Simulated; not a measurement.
# Mn2Sr2Cd2, a composed functional: a self-consistent calculation at fixed positions

Program: an electronic-structure code (development build), plane waves with its own PAW datasets. The cell is a known structure type with other elements put in, at an estimated volume. It was generated, and needn't be a real material.

## Input

Lengths are in Å, energies in eV and positions fractional. Keys for the starting density, mixing and convergence are left out.

```yaml
crystal:
  lattice:
    - [4.565302, 0.0, 0.0]
    - [0.0, 4.565302, 0.0]
    - [0.0, 0.0, 7.599019]
  atoms:
    - { symbol: Mn, position: [0.75, 0.25, 0.5] }
    - { symbol: Mn, position: [0.25, 0.75, 0.5] }
    - { symbol: Sr, position: [0.25, 0.25, 0.1702] }
    - { symbol: Sr, position: [0.75, 0.75, 0.8298] }
    - { symbol: Cd, position: [0.25, 0.25, 0.7145] }
    - { symbol: Cd, position: [0.75, 0.75, 0.2855] }
kpoints:
  mp_grid: { grid: [2, 2, 1], shift: [0, 0, 0] }
magnetization:
  spin_polarized: false
scf:
  occupations: { method: fermi_dirac, width: 0.01 }
hamiltonian:
  pseudopotentials: { kind: paw }
  xc:
    exchange: pbe
    correlation: pbe
    exx: [{ coeff: 0.166, omega: 0.917 }, { coeff: 0.113 }]
basis:
  ecutwfc: 420
```

## Result

The hybrid ran on the mesh above. Its free energy and density were then corrected to a 4×4×3 mesh, by adding the change that a PBE run showed between the two meshes.

- Free energy: -31394.8190 eV per cell, -5232.4698 eV per atom (its zero depends on the PAW datasets)
- Valence electrons: 90
- k-points at the start of the run: 3
- Spin: not polarised

Electrons near each atom are the smooth valence density's integral over a sphere (radii in Å: Mn 1.40, Sr 1.40, Cd 1.40). The spheres may overlap, only waves up to 11 Å⁻¹ are summed, and the values aren't ionic charges.

| Atom | Electrons |
|---|---|
| Mn 1 | 14.11 |
| Mn 2 | 14.11 |
| Sr 3 | 8.02 |
| Sr 4 | 8.02 |
| Cd 5 | 18.86 |
| Cd 6 | 18.86 |

Long-wave Fourier components of the smooth valence density, as its integral over the cell times exp(-iG·r), in electrons:

| h k l | d, Å | Re | Im |
|---|---|---|---|
| 0 0 1 | 7.599 | -28.2 | 0.00 |
| 0 1 1 | 3.913 | 20.0 | 0.00 |
| 0 1 -1 | 3.913 | -20.0 | 0.00 |
| 1 0 1 | 3.913 | 20.0 | 0.00 |
| 1 0 -1 | 3.913 | -20.0 | 0.00 |
| 0 0 2 | 3.800 | -10.9 | 0.00 |
| 1 1 0 | 3.228 | -16.4 | 0.00 |
| 1 -1 0 | 3.228 | 16.4 | 0.00 |
| 1 1 1 | 2.971 | -19.1 | 0.00 |
| 1 1 -1 | 2.971 | -19.1 | 0.00 |
| 1 -1 1 | 2.971 | 19.1 | 0.00 |
| 1 -1 -1 | 2.971 | 19.1 | 0.00 |
| 0 1 2 | 2.920 | -18.8 | 0.00 |
| 0 1 -2 | 2.920 | 18.8 | 0.00 |

This state isn't known to be the ground state.
